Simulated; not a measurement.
# Fe2F6, r2SCAN +U: a self-consistent calculation at fixed positions

Program: an electronic-structure code (development build), plane waves with its own PAW datasets. The cell is strained, with displaced atoms. It was generated, and needn't be a real material.

## Input

Lengths are in Å, energies in eV and positions fractional. Keys for the starting density, mixing and convergence are left out.

```yaml
crystal:
  lattice:
    - [5.071636, 0.05986, 0.086287]
    - [-2.440006, 1.613968, 4.587248]
    - [-2.587658, -4.463447, -0.201159]
  atoms:
    - { symbol: Fe, position: [0.011205, 0.999078, 0.042851] }
    - { symbol: Fe, position: [0.964508, 0.505901, 0.501828] }
    - { symbol: F, position: [0.812432, 0.223253, 0.711848] }
    - { symbol: F, position: [0.095271, 0.223631, 0.383645] }
    - { symbol: F, position: [0.529253, 0.276825, 0.121023] }
    - { symbol: F, position: [0.156487, 0.765562, 0.305421] }
    - { symbol: F, position: [0.867969, 0.737866, 0.614727] }
    - { symbol: F, position: [0.457457, 0.77109, 0.857577] }
kpoints:
  mp_grid: { grid: [5, 4, 5], shift: [0.0, 0.0, 0.5] }
magnetization:
  spin_polarized: false
scf:
  occupations: { method: fermi_dirac, width: 0.0492 }
  lower_state_search: "off"
hamiltonian:
  pseudopotentials: { kind: paw }
  xc: r2scan
  hubbard:
    projectors: all-electron-ortho-atomic
    sites: [{ species: Fe, l: d, u_eff: 4.39 }]
basis:
  ecutwfc: 500
```

## Result

- Free energy: -13821.6975 eV per cell, -1727.7122 eV per atom (its zero depends on the PAW datasets)
- Energy extrapolated to zero smearing: -13821.6849 eV per cell
- Valence electrons: 74
- k-points at the start of the run: 51
- Spin: not polarised

Electrons near each atom are the smooth valence density's integral over a sphere (radii in Å: Fe 1.40, F 0.96). The spheres may overlap, only waves up to 11 Å⁻¹ are summed, and the values aren't ionic charges.

| Atom | Electrons |
|---|---|
| Fe 1 | 15.49 |
| Fe 2 | 16.69 |
| F 3 | 6.65 |
| F 4 | 6.73 |
| F 5 | 6.71 |
| F 6 | 6.69 |
| F 7 | 6.74 |
| F 8 | 6.70 |

Eigenvalues of the Hubbard occupation matrices (for one spin):

- Fe 1 3d: 0.09 0.13 0.92 0.98 0.99
- Fe 2 3d: 0.25 0.31 0.40 1.00 1.00

Long-wave Fourier components of the smooth valence density, as its integral over the cell times exp(-iG·r), in electrons:

| h k l | d, Å | Re | Im |
|---|---|---|---|
| 0 1 0 | 4.567 | 2.13 | 0.69 |
| 1 0 -1 | 4.306 | -2.91 | 1.08 |
| 1 -1 0 | 4.161 | -3.63 | -5.37 |
| 0 0 1 | 4.125 | -4.81 | -2.58 |
| 0 1 -1 | 3.843 | 28.4 | 1.06 |
| 1 0 0 | 3.666 | 27.0 | 2.90 |
| 1 -1 -1 | 3.620 | 28.0 | 7.74 |
| 1 1 -1 | 2.801 | 19.1 | 6.49 |
| 1 -2 0 | 2.702 | 15.9 | 6.36 |
| 0 1 1 | 2.620 | 14.9 | -3.63 |
| 1 0 -2 | 2.574 | 3.48 | 4.88 |
| 2 -1 -1 | 2.534 | 5.80 | 4.28 |
| 1 -1 1 | 2.526 | 7.59 | -3.19 |
| 0 2 -1 | 2.408 | 1.26 | 7.54 |

A later search on this cell and these settings reached a state 1.3 meV per atom lower, so the state above isn't the ground state.
